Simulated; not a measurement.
# Bi4O8Cl4Sr4, PBE: a self-consistent calculation at fixed positions

Program: an electronic-structure code (development build), plane waves with its own PAW datasets. The cell is a slab in vacuum. It was generated, and needn't be a real material.

## Input

Lengths are in Å, energies in eV and positions fractional. Keys for the starting density, mixing and convergence are left out.

```yaml
crystal:
  lattice:
    - [5.68791, 0.0, 0.0]
    - [0.013967, -7.049295, 0.0]
    - [0.0, 0.0, 23.95835251]
  atoms:
    - { symbol: Bi, position: [0.759473, 0.024929, 0.40415781] }
    - { symbol: Bi, position: [0.761723, 0.357826, 0.62704941] }
    - { symbol: Bi, position: [0.258869, 0.321237, 0.37423195] }
    - { symbol: Bi, position: [0.288061, 0.632826, 0.59228718] }
    - { symbol: O, position: [0.990922, 0.2549, 0.43906322] }
    - { symbol: O, position: [0.020986, 0.584491, 0.65947675] }
    - { symbol: O, position: [0.505651, 0.099578, 0.33088023] }
    - { symbol: O, position: [0.516451, 0.405585, 0.55148466] }
    - { symbol: O, position: [0.987371, 0.094263, 0.33694843] }
    - { symbol: O, position: [0.020916, 0.417504, 0.55162964] }
    - { symbol: O, position: [0.480949, 0.227769, 0.43906232] }
    - { symbol: O, position: [0.519255, 0.585229, 0.65992968] }
    - { symbol: Cl, position: [0.749497, 0.596998, 0.32914775] }
    - { symbol: Cl, position: [0.760104, 0.923862, 0.54777477] }
    - { symbol: Cl, position: [0.259547, 0.759899, 0.44448938] }
    - { symbol: Cl, position: [0.268099, 0.077747, 0.66241225] }
    - { symbol: Sr, position: [0.740168, 0.521115, 0.47222263] }
    - { symbol: Sr, position: [0.749447, 0.861964, 0.69546541] }
    - { symbol: Sr, position: [0.252748, 0.825155, 0.30453459] }
    - { symbol: Sr, position: [0.263226, 0.146695, 0.51782459] }
kpoints:
  mp_grid: { grid: [3, 3, 1], shift: [0.5, 0.5, 0.0] }
magnetization:
  spin_polarized: false
scf:
  occupations: { method: fermi_dirac }
hamiltonian:
  pseudopotentials: { kind: paw }
  xc: pbe
basis:
  ecutwfc: 420
efield:
  axis: 3
  dipole_correction: true
```

## Result

- Free energy: -72635.5022 eV per cell, -3631.7751 eV per atom (its zero depends on the PAW datasets)
- Energy extrapolated to zero smearing: -72635.4999 eV per cell
- Valence electrons: 176
- k-points at the start of the run: 5
- Spin: not polarised

Electrons near each atom are the smooth valence density's integral over a sphere (radii in Å: Bi 1.40, O 0.95, Cl 1.28, Sr 1.40). The spheres may overlap, only waves up to 11 Å⁻¹ are summed, and the values aren't ionic charges.

| Atom | Electrons |
|---|---|
| Bi 1 | 12.76 |
| Bi 2 | 12.65 |
| Bi 3 | 12.76 |
| Bi 4 | 12.76 |
| O 5 | 5.65 |
| O 6 | 5.56 |
| O 7 | 5.54 |
| O 8 | 5.63 |
| O 9 | 5.59 |
| O 10 | 5.57 |
| O 11 | 5.69 |
| O 12 | 5.64 |
| Cl 13 | 6.17 |
| Cl 14 | 6.19 |
| Cl 15 | 6.19 |
| Cl 16 | 6.17 |
| Sr 17 | 8.03 |
| Sr 18 | 7.94 |
| Sr 19 | 7.97 |
| Sr 20 | 8.10 |

Long-wave Fourier components of the smooth valence density, as its integral over the cell times exp(-iG·r), in electrons:

| h k l | d, Å | Re | Im |
|---|---|---|---|
| 0 0 1 | 23.958 | -127 | -2.25 |
| 0 0 2 | 11.979 | 25.0 | 2.11 |
| 0 0 3 | 7.986 | 41.8 | -0.52 |
| 0 1 0 | 7.049 | -7.31 | -15.1 |
| 0 1 1 | 6.763 | -2.30 | -2.27 |
| 0 1 -1 | 6.763 | 21.4 | 37.5 |
| 0 1 2 | 6.075 | 6.31 | 11.2 |
| 0 1 -2 | 6.075 | -27.5 | -46.0 |
| 0 0 4 | 5.990 | -38.4 | 0.22 |
| 1 0 0 | 5.688 | -3.80 | 0.41 |
| 1 0 1 | 5.534 | -5.43 | -0.54 |
| 1 0 -1 | 5.534 | 11.1 | 1.29 |
| 0 1 3 | 5.285 | -9.46 | -16.7 |
| 0 1 -3 | 5.285 | 15.9 | 27.1 |

This state isn't known to be the ground state.
